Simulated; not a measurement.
# Sr2GaTaO6, r2SCAN with spin-orbit coupling: a self-consistent calculation at fixed positions

Program: an electronic-structure code (development build), plane waves with its own PAW datasets. The cell matches entry 2100516 of the Crystallography Open Database, at 0.978 times its volume per atom.

## Input

Lengths are in Å, energies in eV and positions fractional. Keys for the starting density, mixing and convergence are left out.

```yaml
crystal:
  lattice:
    - [0.0, 5.534954, 0.0]
    - [5.534954, 0.0, 0.0]
    - [2.767477, 2.767477, -3.918814]
  atoms:
    - { symbol: Sr, position: [0.75, 0.25, 0.5] }
    - { symbol: Sr, position: [0.25, 0.75, 0.5] }
    - { symbol: Ga, position: [0.0, 0.0, 0.0] }
    - { symbol: Ta, position: [0.5, 0.5, 0.0] }
    - { symbol: O, position: [0.2499, 0.2499, 0.5002] }
    - { symbol: O, position: [0.7501, 0.7501, 0.4998] }
    - { symbol: O, position: [0.2327, 0.2671, 0.0] }
    - { symbol: O, position: [0.2671, 0.7673, 0.0] }
    - { symbol: O, position: [0.7673, 0.7329, 0.0] }
    - { symbol: O, position: [0.7329, 0.2327, 0.0] }
kpoints:
  mp_grid: { grid: [4, 4, 5], shift: [0.5, 0.5, 0.5] }
magnetization:
  noncollinear: true
  spin_orbit: true
scf:
  occupations: { method: fermi_dirac, width: 0.0117 }
hamiltonian:
  pseudopotentials: { kind: paw_fr }
  xc: r2scan
basis:
  ecutwfc: 500
```

## Result

- Free energy: -24235.9389 eV per cell, -2423.5939 eV per atom (its zero depends on the PAW datasets)
- Energy extrapolated to zero smearing: -24235.9389 eV per cell
- Valence electrons: 82
- k-points at the start of the run: 40
- Spin: spinor wavefunctions, with every site's spin moment under 0.01 μB

Electrons near each atom are the smooth valence density's integral over a sphere (radii in Å: Sr 1.40, Ga 1.40, Ta 1.40, O 0.95). The spheres may overlap, only waves up to 11 Å⁻¹ are summed, and the values aren't ionic charges.

| Atom | Electrons |
|---|---|
| Sr 1 | 8.05 |
| Sr 2 | 8.05 |
| Ga 3 | 13.10 |
| Ta 4 | 12.13 |
| O 5 | 5.82 |
| O 6 | 5.82 |
| O 7 | 5.82 |
| O 8 | 5.82 |
| O 9 | 5.82 |
| O 10 | 5.82 |

Long-wave Fourier components of the smooth valence density, as the integral over the cell of the density times exp(-iG·r), in electrons:

| h k l | d, Å | Re | Im |
|---|---|---|---|
| 0 1 0 | 4.521 | 1.56 | 0.00 |
| 0 1 1 | 4.521 | 1.56 | 0.00 |
| 1 0 0 | 4.521 | 1.56 | 0.00 |
| 1 0 1 | 4.521 | 1.56 | 0.00 |
| 0 0 1 | 3.919 | 16.6 | 0.00 |
| 1 1 1 | 3.914 | 16.3 | 0.00 |
| 1 -1 0 | 3.914 | 16.3 | 0.00 |
| 1 1 0 | 2.769 | 14.0 | 0.00 |
| 1 1 2 | 2.769 | 14.0 | 0.00 |
| 1 -1 1 | 2.769 | 14.0 | 0.00 |
| 1 -1 -1 | 2.769 | 14.0 | 0.00 |
| 0 2 1 | 2.768 | 14.6 | 0.00 |
| 2 0 1 | 2.768 | 14.6 | 0.00 |
| 0 1 2 | 2.363 | 3.17 | 0.00 |

This state isn't known to be the ground state.
